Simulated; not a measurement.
# O4Bi2IEr, PBE: a self-consistent calculation at fixed positions

Program: an electronic-structure code (development build), plane waves with its own PAW datasets. The cell matches entry 1521899 of the Crystallography Open Database, at 1.032 times its volume per atom.

## Input

Lengths are in Å, energies in eV and positions fractional. Keys for the starting density, mixing and convergence are left out.

```yaml
crystal:
  lattice:
    - [3.93102921, 0.0, 0.0]
    - [0.0, 3.93102921, 0.0]
    - [0.0, 0.0, 9.65576231]
  atoms:
    - { symbol: O, position: [0.0, 0.5, 0.1395] }
    - { symbol: O, position: [0.5, 0.0, 0.1395] }
    - { symbol: O, position: [0.0, 0.5, 0.8605] }
    - { symbol: O, position: [0.5, 0.0, 0.8605] }
    - { symbol: Bi, position: [0.5, 0.5, 0.258] }
    - { symbol: Bi, position: [0.5, 0.5, 0.742] }
    - { symbol: I, position: [0.0, 0.0, 0.5] }
    - { symbol: Er, position: [0.0, 0.0, 0.0] }
kpoints:
  mp_grid: { grid: [5, 5, 2], shift: [0.0, 0.0, 0.0] }
magnetization:
  spin_polarized: true
scf:
  occupations: { method: gaussian, width: 0.0137 }
hamiltonian:
  pseudopotentials: { kind: paw }
  xc: pbe
basis:
  ecutwfc: 420
```

## Result

- Free energy: -46667.6388 eV per cell, -5833.4549 eV per atom (its zero depends on the PAW datasets)
- Energy extrapolated to zero smearing: -46667.6388 eV per cell
- Valence electrons: 93
- k-points at the start of the run: 26 (the crystal's symmetry wasn't imposed)
- Spin: collinear
- Total spin moment of the cell: about 3.0 μB

Electrons near each atom are the smooth valence density's integral over a sphere (radii in Å: O 0.95, Bi 1.40, I 1.40, Er 1.40). The spheres may overlap, only waves up to 11 Å⁻¹ are summed, and the values aren't ionic charges. The spin moments are the program's own, from other spheres that don't overlap.

| Atom | Electrons | Spin moment, μB |
|---|---|---|
| O 1 | 5.66 | 0.03 |
| O 2 | 5.67 | 0.02 |
| O 3 | 5.66 | 0.03 |
| O 4 | 5.67 | 0.02 |
| Bi 5 | 12.68 | 0.00 |
| Bi 6 | 12.68 | 0.00 |
| I 7 | 15.12 | 0.00 |
| Er 8 | 19.89 | 2.87 |

Long-wave Fourier components of the smooth valence density, as its integral over the cell times exp(-iG·r), in electrons:

| h k l | d, Å | Re | Im |
|---|---|---|---|
| 0 0 1 | 9.656 | 18.4 | 0.00 |
| 0 0 2 | 4.828 | 5.55 | 0.00 |
| 0 1 0 | 3.931 | 9.36 | 0.00 |
| 1 0 0 | 3.931 | 9.36 | 0.00 |
| 0 1 1 | 3.641 | 5.42 | 0.00 |
| 0 1 -1 | 3.641 | 5.42 | 0.00 |
| 1 0 1 | 3.641 | 5.42 | 0.00 |
| 1 0 -1 | 3.641 | 5.42 | 0.00 |
| 0 0 3 | 3.219 | -9.57 | 0.00 |
| 0 1 2 | 3.048 | 40.7 | 0.00 |
| 0 1 -2 | 3.048 | 40.7 | 0.00 |
| 1 0 2 | 3.048 | 40.7 | 0.00 |
| 1 0 -2 | 3.048 | 40.7 | 0.00 |
| 1 1 0 | 2.780 | 20.3 | 0.00 |

This state isn't known to be the ground state. An open f shell has many self-consistent states, and a run often ends in a higher one.
